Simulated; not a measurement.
# O6V2B2, PBE: a self-consistent calculation at fixed positions

Program: an electronic-structure code (development build), plane waves with its own PAW datasets. The cell matches entry 7209472 of the Crystallography Open Database, at 1.026 times its volume per atom.

## Input

Lengths are in Å, energies in eV and positions fractional. Keys for the starting density, mixing and convergence are left out.

```yaml
crystal:
  lattice:
    - [2.329856, 4.035425, 0.0]
    - [-2.329856, 4.035425, 0.0]
    - [-2.329856, 1.345138, 4.877479]
  atoms:
    - { symbol: O, position: [0.9497, 0.5, 0.75] }
    - { symbol: O, position: [0.5503, 0.1997, 0.75] }
    - { symbol: O, position: [0.25, 0.8003, 0.75] }
    - { symbol: O, position: [0.0503, 0.5, 0.25] }
    - { symbol: O, position: [0.4497, 0.8003, 0.25] }
    - { symbol: O, position: [0.75, 0.1997, 0.25] }
    - { symbol: V, position: [0.0, 0.0, 0.0] }
    - { symbol: V, position: [0.5, 0.0, 0.5] }
    - { symbol: B, position: [0.25, 0.5, 0.75] }
    - { symbol: B, position: [0.75, 0.5, 0.25] }
kpoints:
  mp_grid: { grid: [5, 5, 4], shift: [0.0, 0.0, 0.5] }
magnetization:
  spin_polarized: false
scf:
  occupations: { method: fermi_dirac }
  lower_state_search: "off"
hamiltonian:
  pseudopotentials: { kind: paw }
  xc: pbe
total_charge: 1
basis:
  ecutwfc: 420
```

## Result

- Free energy: -9558.3295 eV per cell, -955.8330 eV per atom (its zero depends on the PAW datasets)
- Energy extrapolated to zero smearing: -9558.1323 eV per cell
- Valence electrons: 67
- k-points at the start of the run: 30
- Spin: not polarised

Electrons near each atom are the smooth valence density's integral over a sphere (radii in Å: O 0.95, V 1.40, B 1.15). The spheres may overlap, only waves up to 11 Å⁻¹ are summed, and the values aren't ionic charges.

| Atom | Electrons |
|---|---|
| O 1 | 5.83 |
| O 2 | 5.83 |
| O 3 | 5.83 |
| O 4 | 5.83 |
| O 5 | 5.83 |
| O 6 | 5.83 |
| V 7 | 12.35 |
| V 8 | 12.35 |
| B 9 | 4.95 |
| B 10 | 4.95 |

Long-wave Fourier components of the smooth valence density, as its integral over the cell times exp(-iG·r), in electrons:

| h k l | d, Å | Re | Im |
|---|---|---|---|
| 0 1 0 | 3.534 | 11.5 | 0.00 |
| 1 0 -1 | 3.534 | 11.5 | 0.00 |
| 1 1 1 | 3.534 | 11.5 | 0.00 |
| 1 0 1 | 2.710 | 20.2 | 0.00 |
| 0 1 2 | 2.710 | 20.2 | 0.00 |
| 1 1 -1 | 2.710 | 20.2 | 0.00 |
| 0 0 2 | 2.439 | -10.6 | 0.00 |
| 1 -1 -1 | 2.330 | 4.23 | 0.00 |
| 1 2 1 | 2.330 | 4.23 | 0.00 |
| 2 1 0 | 2.330 | 4.23 | 0.00 |
| 1 2 2 | 2.102 | -16.1 | 0.00 |
| 1 -1 0 | 2.102 | -16.1 | 0.00 |
| 1 -1 -2 | 2.102 | 16.1 | 0.00 |
| 1 2 0 | 2.102 | 16.1 | 0.00 |

This state isn't known to be the ground state.
